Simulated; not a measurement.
# La2Si4Al2, LDA: a self-consistent calculation at fixed positions

Program: an electronic-structure code (development build), plane waves with its own PAW datasets. The cell is a slab in vacuum. It was generated, and needn't be a real material.

## Input

Lengths are in Å, energies in eV and positions fractional. Keys for the starting density, mixing and convergence are left out.

```yaml
crystal:
  lattice:
    - [11.38256, 0.0, 0.0]
    - [0.01575, -4.151944, 0.0]
    - [0.0, 0.0, 14.855392]
  atoms:
    - { symbol: La, position: [0.216885, 0.452566, 0.182156] }
    - { symbol: La, position: [0.81131, 0.419483, 0.204225] }
    - { symbol: Si, position: [0.009824, 0.41202, 0.028386] }
    - { symbol: Si, position: [0.00455, 0.841968, 0.117659] }
    - { symbol: Si, position: [0.372523, 0.441296, 0.032964] }
    - { symbol: Si, position: [0.641629, 0.877959, 0.139378] }
    - { symbol: Al, position: [0.585636, 0.428295, 0.054071] }
    - { symbol: Al, position: [0.410585, 0.912595, 0.118548] }
kpoints:
  mp_grid: { grid: [2, 4, 1], shift: [0.0, 0.0, 0.0] }
magnetization:
  spin_polarized: false
scf:
  occupations: { method: fermi_dirac }
  lower_state_search: "off"
hamiltonian:
  pseudopotentials: { kind: paw }
  xc: lda
basis:
  ecutwfc: 420
```

## Result

- Free energy: -15607.5805 eV per cell, -1950.9476 eV per atom (its zero depends on the PAW datasets)
- Energy extrapolated to zero smearing: -15607.4750 eV per cell
- Valence electrons: 44
- k-points at the start of the run: 6
- Spin: not polarised

Electrons near each atom are the smooth valence density's integral over a sphere (radii in Å: La 1.40, Si 1.40, Al 1.40). The spheres may overlap, only waves up to 11 Å⁻¹ are summed, and the values aren't ionic charges.

| Atom | Electrons |
|---|---|
| La 1 | 8.23 |
| La 2 | 8.19 |
| Si 3 | 3.07 |
| Si 4 | 3.26 |
| Si 5 | 3.31 |
| Si 6 | 3.32 |
| Al 7 | 2.06 |
| Al 8 | 2.14 |

Long-wave Fourier components of the smooth valence density, as its integral over the cell times exp(-iG·r), in electrons:

| h k l | d, Å | Re | Im |
|---|---|---|---|
| 0 0 1 | 14.855 | 25.0 | -29.2 |
| 1 0 0 | 11.383 | 3.73 | -0.76 |
| 1 0 1 | 9.035 | 1.54 | -5.95 |
| 1 0 -1 | 9.035 | -0.45 | 1.63 |
| 0 0 2 | 7.428 | -5.72 | -24.8 |
| 1 0 2 | 6.220 | -4.69 | -4.57 |
| 1 0 -2 | 6.220 | -2.66 | -1.55 |
| 2 0 0 | 5.691 | -6.04 | 1.95 |
| 2 0 1 | 5.315 | 2.06 | 9.27 |
| 2 0 -1 | 5.315 | -0.22 | -8.08 |
| 0 0 3 | 4.952 | -12.7 | -2.07 |
| 1 0 3 | 4.541 | -5.07 | 2.09 |
| 1 0 -3 | 4.541 | -0.23 | -3.43 |
| 2 0 2 | 4.518 | 10.3 | 3.21 |

This state isn't known to be the ground state.
